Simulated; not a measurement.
# Hf4Si4Ag4, a composed functional: a self-consistent calculation at fixed positions

Program: an electronic-structure code (development build), plane waves with its own PAW datasets. The cell is a known structure type with other elements put in, at an estimated volume, with no exact symmetry. It was generated, and needn't be a real material.

## Input

Lengths are in Å, energies in eV and positions fractional. Keys for the starting density, mixing and convergence are left out.

```yaml
crystal:
  lattice:
    - [6.99986349, -0.17852154, 0.03391193]
    - [-0.1063067, 3.91425719, -0.04788111]
    - [0.03692606, -0.0875519, 7.67388419]
  atoms:
    - { symbol: Hf, position: [0.995129, 0.281378, 0.67667] }
    - { symbol: Hf, position: [0.508655, 0.718808, 0.198353] }
    - { symbol: Hf, position: [0.539736, 0.270294, 0.83076] }
    - { symbol: Hf, position: [0.957621, 0.661981, 0.332378] }
    - { symbol: Si, position: [0.291128, 0.176135, 0.389575] }
    - { symbol: Si, position: [0.248251, 0.683494, 0.900906] }
    - { symbol: Si, position: [0.754496, 0.200647, 0.127218] }
    - { symbol: Si, position: [0.761335, 0.715416, 0.596967] }
    - { symbol: Ag, position: [0.155885, 0.208948, 0.060405] }
    - { symbol: Ag, position: [0.352566, 0.766206, 0.565861] }
    - { symbol: Ag, position: [0.649869, 0.219018, 0.429693] }
    - { symbol: Ag, position: [0.812158, 0.724255, 0.927654] }
kpoints:
  mp_grid: { grid: [3, 5, 3], shift: [0.5, 0.5, 0.0] }
magnetization:
  spin_polarized: false
scf:
  occupations: { method: cold, width: 0.099 }
  lower_state_search: "off"
hamiltonian:
  pseudopotentials: { kind: paw }
  xc: { exchange: r2scan, correlation: pbe }
basis:
  ecutwfc: 500
```

## Result

- Free energy: -95894.9456 eV per cell, -7991.2455 eV per atom (its zero depends on the PAW datasets)
- Energy extrapolated to zero smearing: -95894.9471 eV per cell
- Valence electrons: 196
- k-points at the start of the run: 23
- Spin: not polarised

Electrons near each atom are the smooth valence density's integral over a sphere (radii in Å: Hf 1.40, Si 1.40, Ag 1.40). The spheres may overlap, only waves up to 11 Å⁻¹ are summed, and the values aren't ionic charges.

| Atom | Electrons |
|---|---|
| Hf 1 | 23.93 |
| Hf 2 | 24.01 |
| Hf 3 | 23.90 |
| Hf 4 | 23.98 |
| Si 5 | 3.73 |
| Si 6 | 3.61 |
| Si 7 | 3.84 |
| Si 8 | 3.92 |
| Ag 9 | 18.33 |
| Ag 10 | 18.42 |
| Ag 11 | 18.61 |
| Ag 12 | 18.44 |

Long-wave Fourier components of the smooth valence density, as its integral over the cell times exp(-iG·r), in electrons:

| h k l | d, Å | Re | Im |
|---|---|---|---|
| 0 0 1 | 7.672 | -3.36 | -1.07 |
| 1 0 0 | 6.992 | -4.91 | 16.1 |
| 1 0 1 | 5.191 | -5.65 | 3.87 |
| 1 0 -1 | 5.146 | -6.38 | -3.20 |
| 0 1 0 | 3.909 | -15.1 | -2.23 |
| 0 0 2 | 3.836 | -8.19 | 8.14 |
| 0 1 -1 | 3.517 | -37.4 | -5.96 |
| 2 0 0 | 3.496 | 41.4 | -2.13 |
| 1 -1 0 | 3.491 | -7.09 | -1.93 |
| 0 1 1 | 3.451 | 39.8 | -1.11 |
| 1 0 2 | 3.376 | -33.6 | -12.5 |
| 1 0 -2 | 3.351 | 37.6 | -2.01 |
| 1 1 0 | 3.338 | -10.4 | -12.7 |
| 1 -1 1 | 3.208 | 44.7 | -8.32 |

This state isn't known to be the ground state.
